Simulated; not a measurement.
# O2Cu2Cs2, a composed functional: a self-consistent calculation at fixed positions

Program: an electronic-structure code (development build), plane waves with its own PAW datasets. The cell is strained, with displaced atoms. It was generated, and needn't be a real material. It carries a charge of -1 e.

## Input

Lengths are in Å, energies in eV and positions fractional. Keys for the starting density, mixing and convergence are left out.

```yaml
crystal:
  lattice:
    - [5.970231, -0.055596, -0.019257]
    - [3.03336, -5.162848, -0.032805]
    - [0.016603, -0.023027, -5.000267]
  atoms:
    - { symbol: O, position: [0.839505, 0.273637, 0.74627], spin: 0.0 }
    - { symbol: O, position: [0.186884, 0.717427, 0.240758], spin: 0.0 }
    - { symbol: Cu, position: [0.96041, 0.016172, 0.020429], spin: 1.0 }
    - { symbol: Cu, position: [0.023071, 0.983821, 0.519922], spin: 1.0 }
    - { symbol: Cs, position: [0.33134, 0.364805, 0.729607], spin: 0.0 }
    - { symbol: Cs, position: [0.675506, 0.640792, 0.235475], spin: 0.0 }
kpoints:
  mp_grid: { grid: [2, 2, 2], shift: [0, 0, 0] }
magnetization:
  spin_polarized: true
scf:
  occupations: { method: fermi_dirac }
hamiltonian:
  pseudopotentials: { kind: paw }
  xc:
    exchange: pbe
    correlation: pbe
    exx: { coeff: 0.463, omega: 0.224 }
total_charge: -1
basis:
  ecutwfc: 420
```

## Result

The hybrid ran on the mesh above. Its free energy and density were then corrected to a 4×4×4 mesh, by adding the change that a PBE run showed between the two meshes.

- Free energy: -25732.9159 eV per cell, -4288.8193 eV per atom (its zero depends on the PAW datasets)
- Valence electrons: 69
- k-points at the start of the run: 8
- Spin: collinear, with every site's spin moment under 0.01 μB

Electrons near each atom are the smooth valence density's integral over a sphere (radii in Å: O 0.95, Cu 1.40, Cs 1.40). The spheres may overlap, only waves up to 11 Å⁻¹ are summed, and the values aren't ionic charges.

| Atom | Electrons |
|---|---|
| O 1 | 5.69 |
| O 2 | 5.67 |
| Cu 3 | 18.97 |
| Cu 4 | 18.93 |
| Cs 5 | 6.76 |
| Cs 6 | 6.77 |

Long-wave Fourier components of the smooth valence density, as the integral over the cell of the density times exp(-iG·r), in electrons:

| h k l | d, Å | Re | Im |
|---|---|---|---|
| 1 1 0 | 5.203 | 38.8 | 1.49 |
| 0 1 0 | 5.134 | 24.5 | 0.09 |
| 1 0 0 | 5.119 | 33.3 | 1.46 |
| 0 0 1 | 5.000 | -0.02 | -0.08 |
| 1 1 1 | 3.624 | -0.96 | 2.29 |
| 0 1 1 | 3.598 | 15.8 | -1.93 |
| 1 1 -1 | 3.587 | 0.92 | 2.46 |
| 1 0 1 | 3.579 | -1.25 | 7.07 |
| 1 0 -1 | 3.575 | 0.88 | 5.87 |
| 0 1 -1 | 3.566 | -15.6 | -2.19 |
| 1 2 0 | 2.994 | 28.0 | 1.38 |
| 2 1 0 | 2.985 | 41.8 | 1.39 |
| 1 -1 0 | 2.946 | 24.7 | 2.38 |
| 2 2 0 | 2.602 | 25.6 | 2.78 |

This state isn't known to be the ground state.
